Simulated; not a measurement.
# BrAu, a composed functional: a self-consistent calculation at fixed positions

Program: an electronic-structure code (development build), plane waves with its own PAW datasets. The cell is a known structure type with other elements put in, at an estimated volume. It was generated, and needn't be a real material.

## Input

Lengths are in Å, energies in eV and positions fractional. Keys for the starting density, mixing and convergence are left out.

```yaml
crystal:
  lattice:
    - [3.731143, 0.0, 0.0]
    - [0.0, 3.731143, 0.0]
    - [0.0, 0.0, 3.731143]
  atoms:
    - { symbol: Br, position: [0.5, 0.5, 0.5] }
    - { symbol: Au, position: [0.0, 0.0, 0.0] }
kpoints:
  mp_grid: { grid: [5, 5, 5], shift: [0.5, 0.5, 0.5] }
magnetization:
  spin_polarized: false
scf:
  occupations: { method: fermi_dirac }
  lower_state_search: "off"
hamiltonian:
  pseudopotentials: { kind: paw }
  xc: { exchange: { rpw86: 0.24, pbe: 0.76 }, correlation: lda }
basis:
  ecutwfc: 420
```

## Result

- Free energy: -16091.9984 eV per cell, -8045.9992 eV per atom (its zero depends on the PAW datasets)
- Energy extrapolated to zero smearing: -16091.9921 eV per cell
- Valence electrons: 26
- k-points at the start of the run: 10
- Spin: not polarised

Electrons near each atom are the smooth valence density's integral over a sphere (radii in Å: Br 1.40, Au 1.40). The spheres may overlap, only waves up to 11 Å⁻¹ are summed, and the values aren't ionic charges.

| Atom | Electrons |
|---|---|
| Br 1 | 5.97 |
| Au 2 | 17.50 |

Long-wave Fourier components of the smooth valence density, as its integral over the cell times exp(-iG·r), in electrons:

| h k l | d, Å | Re | Im |
|---|---|---|---|
| 0 0 1 | 3.731 | 9.78 | 0.00 |
| 0 1 0 | 3.731 | 9.78 | 0.00 |
| 1 0 0 | 3.731 | 9.78 | 0.00 |
| 0 1 1 | 2.638 | 12.6 | 0.00 |
| 0 1 -1 | 2.638 | 12.6 | 0.00 |
| 1 0 1 | 2.638 | 12.6 | 0.00 |
| 1 0 -1 | 2.638 | 12.6 | 0.00 |
| 1 1 0 | 2.638 | 12.6 | 0.00 |
| 1 -1 0 | 2.638 | 12.6 | 0.00 |
| 1 1 1 | 2.154 | 6.98 | 0.00 |
| 1 1 -1 | 2.154 | 6.98 | 0.00 |
| 1 -1 1 | 2.154 | 6.98 | 0.00 |
| 1 -1 -1 | 2.154 | 6.98 | 0.00 |
| 0 0 2 | 1.866 | 6.82 | 0.00 |

This state isn't known to be the ground state.
